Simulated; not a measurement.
# AgY, a composed functional: a self-consistent calculation at fixed positions

Program: an electronic-structure code (development build), plane waves with its own PAW datasets. The cell is strained, with displaced atoms. It was generated, and needn't be a real material.

## Input

Lengths are in Å, energies in eV and positions fractional. Keys for the starting density, mixing and convergence are left out.

```yaml
crystal:
  lattice:
    - [3.677836, 0.021631, 0.042229]
    - [0.021631, 3.66288, -0.010305]
    - [0.042229, -0.010305, 3.683072]
  atoms:
    - { symbol: Ag, position: [0.059213, 0.015742, 0.020297] }
    - { symbol: "Y", position: [0.543392, 0.475744, 0.505831] }
kpoints:
  mp_grid: { grid: [3, 3, 3], shift: [0, 0, 0] }
magnetization:
  spin_polarized: false
scf:
  occupations: { method: methfessel_paxton, width: 0.073 }
hamiltonian:
  pseudopotentials: { kind: paw }
  xc: { preset: r2scan0, exx: 0.071 }
basis:
  ecutwfc: 500
```

## Result

The hybrid ran on the mesh above. Its free energy and density were then corrected to a 5×5×5 mesh, by adding the change that an r2SCAN run showed between the two meshes.

- Free energy: -11463.8826 eV per cell, -5731.9413 eV per atom (its zero depends on the PAW datasets)
- Valence electrons: 30
- k-points at the start of the run: 14
- Spin: not polarised

Electrons near each atom are the smooth valence density's integral over a sphere (radii in Å: Ag 1.40, Y 1.40). The spheres may overlap, only waves up to 11 Å⁻¹ are summed, and the values aren't ionic charges.

| Atom | Electrons |
|---|---|
| Ag 1 | 18.14 |
| Y 2 | 8.75 |

Long-wave Fourier components of the smooth valence density, as the integral over the cell of the density times exp(-iG·r), in electrons:

| h k l | d, Å | Re | Im |
|---|---|---|---|
| 0 0 1 | 3.682 | 7.92 | -1.61 |
| 1 0 0 | 3.677 | 7.29 | -3.53 |
| 0 1 0 | 3.663 | 8.05 | -2.40 |
| 1 0 1 | 2.632 | 14.1 | -6.77 |
| 1 1 0 | 2.611 | 14.3 | -5.63 |
| 0 1 -1 | 2.604 | 15.5 | 1.13 |
| 0 1 1 | 2.589 | 15.2 | -2.02 |
| 1 -1 0 | 2.580 | 14.6 | -4.77 |
| 1 0 -1 | 2.572 | 14.9 | -3.69 |
| 1 1 1 | 2.142 | 4.19 | -4.58 |
| 1 -1 1 | 2.133 | 5.34 | -2.04 |
| 1 1 -1 | 2.118 | 5.15 | -2.73 |
| 1 -1 -1 | 2.093 | 5.74 | -0.07 |
| 0 0 2 | 1.841 | 9.47 | -2.04 |

This state isn't known to be the ground state.
